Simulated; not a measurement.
# N2Nb2, a composed functional: a self-consistent calculation at fixed positions

Program: an electronic-structure code (development build), plane waves with its own PAW datasets. The cell matches entry 1539168 of the Crystallography Open Database, at 0.986 times its volume per atom.

## Input

Lengths are in Å, energies in eV and positions fractional. Keys for the starting density, mixing and convergence are left out.

```yaml
crystal:
  lattice:
    - [2.953532, 0.0, 0.0]
    - [-1.476766, 2.557836, 0.0]
    - [0.0, 0.0, 5.512862]
  atoms:
    - { symbol: "N", position: [0.0, 0.0, 0.0] }
    - { symbol: "N", position: [0.0, 0.0, 0.5] }
    - { symbol: Nb, position: [0.3333, 0.6667, 0.25] }
    - { symbol: Nb, position: [0.6666, 0.3333, 0.75] }
kpoints:
  mp_grid: { grid: [7, 7, 3], shift: [0.0, 0.0, 0.5] }
magnetization:
  spin_polarized: false
scf:
  occupations: { method: gaussian, width: 0.0511 }
  lower_state_search: "off"
hamiltonian:
  pseudopotentials: { kind: paw }
  xc: { exchange: r2scan, correlation: pbesol }
basis:
  ecutwfc: 500
```

## Result

- Free energy: -9918.8412 eV per cell, -2479.7103 eV per atom (its zero depends on the PAW datasets)
- Energy extrapolated to zero smearing: -9918.8398 eV per cell
- Valence electrons: 36
- k-points at the start of the run: 32
- Spin: not polarised

Electrons near each atom are the smooth valence density's integral over a sphere (radii in Å: N 1.02, Nb 1.40). The spheres may overlap, only waves up to 11 Å⁻¹ are summed, and the values aren't ionic charges.

| Atom | Electrons |
|---|---|
| N 1 | 5.16 |
| N 2 | 5.16 |
| Nb 3 | 11.80 |
| Nb 4 | 11.80 |

Long-wave Fourier components of the smooth valence density, as its integral over the cell times exp(-iG·r), in electrons:

| h k l | d, Å | Re | Im |
|---|---|---|---|
| 0 0 2 | 2.756 | -6.07 | 0.00 |
| 0 1 0 | 2.558 | 0.38 | 0.00 |
| 1 0 0 | 2.558 | 0.38 | 0.00 |
| 1 -1 0 | 2.558 | 0.38 | 0.00 |
| 0 1 1 | 2.320 | 8.24 | 0.00 |
| 0 1 -1 | 2.320 | -8.24 | 0.00 |
| 1 0 1 | 2.320 | -8.24 | 0.00 |
| 1 0 -1 | 2.320 | 8.24 | 0.00 |
| 1 -1 1 | 2.320 | 8.24 | 0.00 |
| 1 -1 -1 | 2.320 | -8.24 | 0.00 |
| 0 1 2 | 1.875 | 7.04 | 0.00 |
| 0 1 -2 | 1.875 | 7.04 | 0.00 |
| 1 0 2 | 1.875 | 7.04 | 0.00 |
| 1 0 -2 | 1.875 | 7.04 | 0.00 |

This state isn't known to be the ground state.
